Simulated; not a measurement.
# AsFe3, r2SCAN: a self-consistent calculation at fixed positions

Program: an electronic-structure code (development build), plane waves with its own PAW datasets. The cell is a known structure type with other elements put in, at an estimated volume. It was generated, and needn't be a real material.

## Input

Lengths are in Å, energies in eV and positions fractional. Keys for the starting density, mixing and convergence are left out.

```yaml
crystal:
  lattice:
    - [0.0, 2.93403814, 2.93403814]
    - [2.93403814, 0.0, 2.93403814]
    - [2.93403814, 2.93403814, 0.0]
  atoms:
    - { symbol: As, position: [0.0, 0.0, 0.0] }
    - { symbol: Fe, position: [0.5, 0.5, 0.5] }
    - { symbol: Fe, position: [0.25, 0.25, 0.25] }
    - { symbol: Fe, position: [0.75, 0.75, 0.75] }
kpoints:
  mp_grid: { grid: [5, 5, 5], shift: [0.0, 0.0, 0.0] }
magnetization:
  spin_polarized: false
scf:
  occupations: { method: fermi_dirac }
  lower_state_search: "off"
hamiltonian:
  pseudopotentials: { kind: paw }
  xc: r2scan
basis:
  ecutwfc: 500
```

## Result

- Free energy: -18318.9289 eV per cell, -4579.7322 eV per atom (its zero depends on the PAW datasets)
- Energy extrapolated to zero smearing: -18318.7669 eV per cell
- Valence electrons: 63
- k-points at the start of the run: 10
- Spin: not polarised

Electrons near each atom are the smooth valence density's integral over a sphere (radii in Å: As 1.40, Fe 1.40). The spheres may overlap, only waves up to 11 Å⁻¹ are summed, and the values aren't ionic charges.

| Atom | Electrons |
|---|---|
| As 1 | 14.36 |
| Fe 2 | 15.84 |
| Fe 3 | 15.92 |
| Fe 4 | 15.92 |

Long-wave Fourier components of the smooth valence density, as its integral over the cell times exp(-iG·r), in electrons:

| h k l | d, Å | Re | Im |
|---|---|---|---|
| 0 1 0 | 3.388 | -1.46 | 0.00 |
| 1 0 0 | 3.388 | -1.46 | 0.00 |
| 1 1 1 | 3.388 | -1.46 | 0.00 |
| 0 0 1 | 3.388 | -1.46 | 0.00 |
| 0 1 1 | 2.934 | -1.45 | 0.00 |
| 1 0 1 | 2.934 | -1.45 | 0.00 |
| 1 1 0 | 2.934 | -1.45 | 0.00 |
| 0 1 -1 | 2.075 | 33.4 | 0.00 |
| 1 0 -1 | 2.075 | 33.4 | 0.00 |
| 1 1 2 | 2.075 | 33.4 | 0.00 |
| 1 2 1 | 2.075 | 33.4 | 0.00 |
| 1 -1 0 | 2.075 | 33.4 | 0.00 |
| 2 1 1 | 2.075 | 33.4 | 0.00 |
| 2 2 1 | 1.769 | -1.14 | 0.00 |

This state isn't known to be the ground state.
